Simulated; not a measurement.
# KBrO3, PBE: a self-consistent calculation at fixed positions

Program: an electronic-structure code (development build), plane waves with its own PAW datasets. The cell is a slab in vacuum. It was generated, and needn't be a real material.

## Input

Lengths are in Å, energies in eV and positions fractional. Keys for the starting density, mixing and convergence are left out.

```yaml
crystal:
  lattice:
    - [4.424861, 0.0, 0.0]
    - [0.247337, -4.428115, 0.0]
    - [0.0, 0.0, 13.514429]
  atoms:
    - { symbol: K, position: [0.006517, 2.4e-05, 0.064284] }
    - { symbol: Br, position: [0.531726, 0.546739, 0.23237] }
    - { symbol: O, position: [0.593787, 0.186713, 0.251433] }
    - { symbol: O, position: [0.198468, 0.594482, 0.255409] }
    - { symbol: O, position: [0.553025, 0.537064, 0.106235] }
kpoints:
  mp_grid: { grid: [4, 4, 1], shift: [0.5, 0.5, 0.0] }
magnetization:
  spin_polarized: false
scf:
  occupations: { method: fermi_dirac }
  lower_state_search: "off"
hamiltonian:
  pseudopotentials: { kind: paw }
  xc: pbe
basis:
  ecutwfc: 420
```

## Result

- Free energy: -6017.3563 eV per cell, -1203.4713 eV per atom (its zero depends on the PAW datasets)
- Energy extrapolated to zero smearing: -6017.3563 eV per cell
- Valence electrons: 34
- k-points at the start of the run: 8
- Spin: not polarised

Electrons near each atom are the smooth valence density's integral over a sphere (radii in Å: K 1.40, Br 1.40, O 0.95). The spheres may overlap, only waves up to 11 Å⁻¹ are summed, and the values aren't ionic charges.

| Atom | Electrons |
|---|---|
| K 1 | 7.78 |
| Br 2 | 8.92 |
| O 3 | 5.76 |
| O 4 | 5.91 |
| O 5 | 5.70 |

Long-wave Fourier components of the smooth valence density, as its integral over the cell times exp(-iG·r), in electrons:

| h k l | d, Å | Re | Im |
|---|---|---|---|
| 0 0 1 | 13.514 | 12.9 | -25.7 |
| 0 0 2 | 6.757 | -10.3 | -12.0 |
| 0 0 3 | 4.505 | -0.55 | 3.45 |
| 0 1 0 | 4.428 | -4.98 | 0.49 |
| 1 0 0 | 4.418 | -5.35 | 0.28 |
| 0 1 1 | 4.208 | 1.40 | 7.73 |
| 0 1 -1 | 4.208 | 1.48 | -5.58 |
| 1 0 1 | 4.199 | 1.13 | 8.46 |
| 1 0 -1 | 4.199 | 1.65 | -5.68 |
| 0 1 2 | 3.704 | 9.51 | 2.16 |
| 0 1 -2 | 3.704 | 6.95 | 0.15 |
| 1 0 2 | 3.698 | 10.6 | 2.65 |
| 1 0 -2 | 3.698 | 6.83 | 0.31 |
| 0 0 4 | 3.379 | 7.75 | -7.50 |

This state isn't known to be the ground state.
